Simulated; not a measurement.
# Ba2S6Ti2, a composed functional: a self-consistent calculation at fixed positions

Program: an electronic-structure code (development build), plane waves with its own PAW datasets. The cell is strained, with displaced atoms. It was generated, and needn't be a real material.

## Input

Lengths are in Å, energies in eV and positions fractional. Keys for the starting density, mixing and convergence are left out.

```yaml
crystal:
  lattice:
    - [6.785068, -7.9e-05, 0.001025]
    - [-3.392602, 5.874802, -0.001022]
    - [0.000877, -0.000503, 5.801179]
  atoms:
    - { symbol: Ba, position: [0.65511, 0.335819, 0.248811] }
    - { symbol: Ba, position: [0.327167, 0.658462, 0.72379] }
    - { symbol: S, position: [0.1561, 0.819473, 0.260074] }
    - { symbol: S, position: [0.327069, 0.144748, 0.758112] }
    - { symbol: S, position: [0.156544, 0.324087, 0.239966] }
    - { symbol: S, position: [0.848226, 0.168169, 0.756569] }
    - { symbol: S, position: [0.688571, 0.850439, 0.253899] }
    - { symbol: S, position: [0.835051, 0.660205, 0.745888] }
    - { symbol: Ti, position: [0.983279, 0.984456, 0.495513] }
    - { symbol: Ti, position: [0.016604, 0.011776, 0.009066] }
kpoints:
  mp_grid: { grid: [2, 2, 2], shift: [0, 0, 0] }
magnetization:
  spin_polarized: false
scf:
  occupations: { method: fermi_dirac }
hamiltonian:
  pseudopotentials: { kind: paw }
  xc: { preset: r2scan0, exx: 0.086 }
basis:
  ecutwfc: 500
```

## Result

The hybrid ran on the mesh above. Its free energy and density were then corrected to a 3×3×3 mesh, by adding the change that an r2SCAN run showed between the two meshes.

- Free energy: -22390.3608 eV per cell, -2239.0361 eV per atom (its zero depends on the PAW datasets)
- Valence electrons: 80
- k-points at the start of the run: 8
- Spin: not polarised

Electrons near each atom are the smooth valence density's integral over a sphere (radii in Å: Ba 1.40, S 1.32, Ti 1.40). The spheres may overlap, only waves up to 11 Å⁻¹ are summed, and the values aren't ionic charges.

| Atom | Electrons |
|---|---|
| Ba 1 | 7.28 |
| Ba 2 | 7.28 |
| S 3 | 5.42 |
| S 4 | 5.43 |
| S 5 | 5.47 |
| S 6 | 5.42 |
| S 7 | 5.51 |
| S 8 | 5.40 |
| Ti 9 | 11.17 |
| Ti 10 | 11.19 |

Long-wave Fourier components of the smooth valence density, as the integral over the cell of the density times exp(-iG·r), in electrons:

| h k l | d, Å | Re | Im |
|---|---|---|---|
| 1 -1 0 | 5.876 | 18.5 | -0.70 |
| 1 0 0 | 5.876 | 19.6 | -0.14 |
| 0 1 0 | 5.875 | 18.3 | 0.13 |
| 0 0 1 | 5.801 | -0.92 | -0.87 |
| 1 -1 1 | 4.129 | -1.84 | -2.05 |
| 1 0 1 | 4.128 | 3.28 | -1.95 |
| 0 1 -1 | 4.128 | 2.92 | -2.39 |
| 1 0 -1 | 4.128 | -2.57 | -0.63 |
| 0 1 1 | 4.128 | -2.02 | -4.11 |
| 1 -1 -1 | 4.128 | 2.98 | 0.59 |
| 2 -1 0 | 3.393 | 17.3 | 1.82 |
| 1 -2 0 | 3.392 | 17.3 | 0.39 |
| 1 1 0 | 3.392 | 17.2 | 0.68 |
| 2 -2 0 | 2.938 | 1.83 | 0.25 |

This state isn't known to be the ground state.
